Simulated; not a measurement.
# YGa4Ti2, a composed functional: a self-consistent calculation at fixed positions

Program: an electronic-structure code (development build), plane waves with its own PAW datasets. The cell is strained, with displaced atoms. It was generated, and needn't be a real material.

## Input

Lengths are in Å, energies in eV and positions fractional. Keys for the starting density, mixing and convergence are left out.

```yaml
crystal:
  lattice:
    - [-3.584082, 3.348418, 2.929642]
    - [3.332933, -3.393117, 2.676961]
    - [3.594091, 3.403125, -2.984349]
  atoms:
    - { symbol: "Y", position: [0.013929, 0.030049, 0.037572] }
    - { symbol: Ga, position: [0.298844, 0.292935, 0.590661] }
    - { symbol: Ga, position: [0.270725, 0.65367, 0.007617] }
    - { symbol: Ga, position: [0.694409, 0.717647, 0.396512] }
    - { symbol: Ga, position: [0.750695, 0.345379, 0.023362] }
    - { symbol: Ti, position: [0.724397, 0.233653, 0.49355] }
    - { symbol: Ti, position: [0.272116, 0.755633, 0.526549] }
kpoints:
  mp_grid: { grid: [3, 3, 2], shift: [0, 0, 0] }
magnetization:
  spin_polarized: false
scf:
  occupations: { method: fermi_dirac }
hamiltonian:
  pseudopotentials: { kind: paw }
  xc:
    exchange: pbe
    correlation: pbe
    exx: { coeff: 0.244, omega: 0.333 }
basis:
  ecutwfc: 420
```

## Result

The hybrid ran on the mesh above. Its free energy and density were then corrected to a 4×4×4 mesh, by adding the change that a PBE run showed between the two meshes.

- Free energy: -23986.1732 eV per cell, -3426.5962 eV per atom (its zero depends on the PAW datasets)
- Valence electrons: 87
- k-points at the start of the run: 10
- Spin: not polarised

Electrons near each atom are the smooth valence density's integral over a sphere (radii in Å: Y 1.40, Ga 1.40, Ti 1.40). The spheres may overlap, only waves up to 11 Å⁻¹ are summed, and the values aren't ionic charges.

| Atom | Electrons |
|---|---|
| Y 1 | 8.91 |
| Ga 2 | 12.13 |
| Ga 3 | 12.16 |
| Ga 4 | 12.14 |
| Ga 5 | 12.12 |
| Ti 6 | 10.77 |
| Ti 7 | 10.78 |

Long-wave Fourier components of the smooth valence density, as its integral over the cell times exp(-iG·r), in electrons:

| h k l | d, Å | Re | Im |
|---|---|---|---|
| 0 0 1 | 4.832 | -7.66 | -3.56 |
| 1 -1 0 | 4.823 | -6.80 | 3.70 |
| 1 0 -1 | 4.547 | -0.04 | 1.25 |
| 0 1 -1 | 4.339 | -11.0 | -0.14 |
| 1 0 0 | 4.272 | -3.63 | -0.73 |
| 0 1 0 | 4.167 | -8.59 | -1.20 |
| 1 -1 -1 | 3.453 | -10.0 | 2.03 |
| 1 -1 1 | 3.375 | -8.96 | -0.91 |
| 1 0 -2 | 2.800 | 15.9 | 0.70 |
| 1 1 -1 | 2.795 | 24.6 | -2.06 |
| 2 -1 -1 | 2.778 | 11.7 | 0.45 |
| 0 1 -2 | 2.729 | 8.70 | -2.27 |
| 2 -1 0 | 2.692 | 11.8 | -2.04 |
| 1 -2 1 | 2.637 | 11.0 | -3.24 |

This state isn't known to be the ground state.
